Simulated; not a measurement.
# SmAl2Si2, PBE: a self-consistent calculation at fixed positions

Program: an electronic-structure code (development build), plane waves with its own PAW datasets. The cell is strained, with displaced atoms. It was generated, and needn't be a real material.

## Input

Lengths are in Å, energies in eV and positions fractional. Keys for the starting density, mixing and convergence are left out.

```yaml
crystal:
  lattice:
    - [4.15954, -0.031984, 0.038654]
    - [-2.107469, 3.654682, -0.129412]
    - [0.061845, -0.203378, 6.927745]
  atoms:
    - { symbol: Sm, position: [0.99752, 0.000708, 0.000226] }
    - { symbol: Al, position: [0.333136, 0.656878, 0.630927] }
    - { symbol: Al, position: [0.724852, 0.330541, 0.379548] }
    - { symbol: Si, position: [0.351819, 0.723733, 0.264825] }
    - { symbol: Si, position: [0.661389, 0.331948, 0.739984] }
kpoints:
  mp_grid: { grid: [5, 5, 3], shift: [0.0, 0.5, 0.5] }
magnetization:
  spin_polarized: false
scf:
  occupations: { method: fermi_dirac }
  lower_state_search: "off"
hamiltonian:
  pseudopotentials: { kind: paw }
  xc: pbe
basis:
  ecutwfc: 420
```

## Result

- Free energy: -10588.1795 eV per cell, -2117.6359 eV per atom (its zero depends on the PAW datasets)
- Energy extrapolated to zero smearing: -10587.7708 eV per cell
- Valence electrons: 30
- k-points at the start of the run: 38
- Spin: not polarised

Electrons near each atom are the smooth valence density's integral over a sphere (radii in Å: Sm 1.40, Al 1.40, Si 1.40). The spheres may overlap, only waves up to 11 Å⁻¹ are summed, and the values aren't ionic charges.

| Atom | Electrons |
|---|---|
| Sm 1 | 13.72 |
| Al 2 | 2.16 |
| Al 3 | 2.24 |
| Si 4 | 3.51 |
| Si 5 | 3.50 |

Long-wave Fourier components of the smooth valence density, as the integral over the cell of the density times exp(-iG·r), in electrons:

| h k l | d, Å | Re | Im |
|---|---|---|---|
| 0 0 1 | 6.918 | 10.3 | 0.08 |
| 0 1 0 | 3.634 | 8.08 | 0.15 |
| 1 -1 0 | 3.632 | 6.98 | 0.17 |
| 1 0 0 | 3.587 | 7.60 | 0.34 |
| 0 0 2 | 3.459 | 6.67 | 0.07 |
| 0 1 -1 | 3.298 | 8.17 | 0.52 |
| 1 -1 1 | 3.277 | 11.7 | 0.52 |
| 1 0 -1 | 3.203 | 10.9 | 0.19 |
| 1 0 1 | 3.166 | 8.14 | 0.02 |
| 1 -1 -1 | 3.158 | 8.34 | -0.32 |
| 0 1 1 | 3.141 | 11.1 | -0.54 |
| 0 1 -2 | 2.583 | 7.69 | -0.17 |
| 1 -1 2 | 2.563 | 8.11 | 0.07 |
| 1 0 -2 | 2.508 | 7.79 | 0.07 |

This state isn't known to be the ground state. Spin polarisation was switched off, and a magnetic state may lie much lower.
